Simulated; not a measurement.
# Mg2Sb2EuAs, PBE: a self-consistent calculation at fixed positions

Program: an electronic-structure code (development build), plane waves with its own PAW datasets. The cell is a crystal's, with a point defect. It was generated, and needn't be a real material.

## Input

Lengths are in Å, energies in eV and positions fractional. Keys for the starting density, mixing and convergence are left out.

```yaml
crystal:
  lattice:
    - [4.912187, -0.001263, -0.004383]
    - [-2.457187, 4.307194, -0.006404]
    - [-0.00721, -0.016329, 8.137335]
  atoms:
    - { symbol: Mg, position: [0.375537, 0.689265, 0.627292] }
    - { symbol: Mg, position: [0.662044, 0.331851, 0.368087] }
    - { symbol: Sb, position: [0.655783, 0.335546, 0.748915] }
    - { symbol: Sb, position: [0.324289, 0.648896, 0.244766] }
    - { symbol: Eu, position: [0.01224, 0.00639, 0.007481] }
    - { symbol: As, position: [0.905461, 0.913286, 0.639955] }
kpoints:
  mp_grid: { grid: [4, 4, 3], shift: [0.5, 0.0, 0.0] }
magnetization:
  spin_polarized: false
scf:
  occupations: { method: fermi_dirac }
  lower_state_search: "off"
hamiltonian:
  pseudopotentials: { kind: paw }
  xc: pbe
basis:
  ecutwfc: 420
```

## Result

- Free energy: -30434.4592 eV per cell, -5072.4099 eV per atom (its zero depends on the PAW datasets)
- Energy extrapolated to zero smearing: -30433.9883 eV per cell
- Valence electrons: 82
- k-points at the start of the run: 24
- Spin: not polarised

Electrons near each atom are the smooth valence density's integral over a sphere (radii in Å: Mg 1.40, Sb 1.40, Eu 1.40, As 1.40). The spheres may overlap, only waves up to 11 Å⁻¹ are summed, and the values aren't ionic charges.

| Atom | Electrons |
|---|---|
| Mg 1 | 9.10 |
| Mg 2 | 8.73 |
| Sb 3 | 13.16 |
| Sb 4 | 13.15 |
| Eu 5 | 14.67 |
| As 6 | 14.14 |

Long-wave Fourier components of the smooth valence density, as its integral over the cell times exp(-iG·r), in electrons:

| h k l | d, Å | Re | Im |
|---|---|---|---|
| 0 0 1 | 8.137 | -6.09 | 9.94 |
| 0 1 0 | 4.306 | 3.25 | 5.78 |
| 1 -1 0 | 4.268 | 7.49 | 0.49 |
| 1 0 0 | 4.266 | 0.99 | 6.27 |
| 0 0 2 | 4.069 | -13.2 | -13.7 |
| 0 1 -1 | 3.813 | 6.70 | -13.2 |
| 0 1 1 | 3.800 | 12.3 | 4.29 |
| 1 0 -1 | 3.784 | 26.3 | -10.8 |
| 1 -1 1 | 3.780 | 16.9 | 8.41 |
| 1 -1 -1 | 3.779 | 0.22 | -10.0 |
| 1 0 1 | 3.773 | -2.60 | -1.30 |
| 0 1 -2 | 2.963 | -0.10 | 9.17 |
| 0 1 2 | 2.952 | 35.9 | -10.1 |
| 1 0 -2 | 2.950 | 22.9 | 5.60 |

This state isn't known to be the ground state.
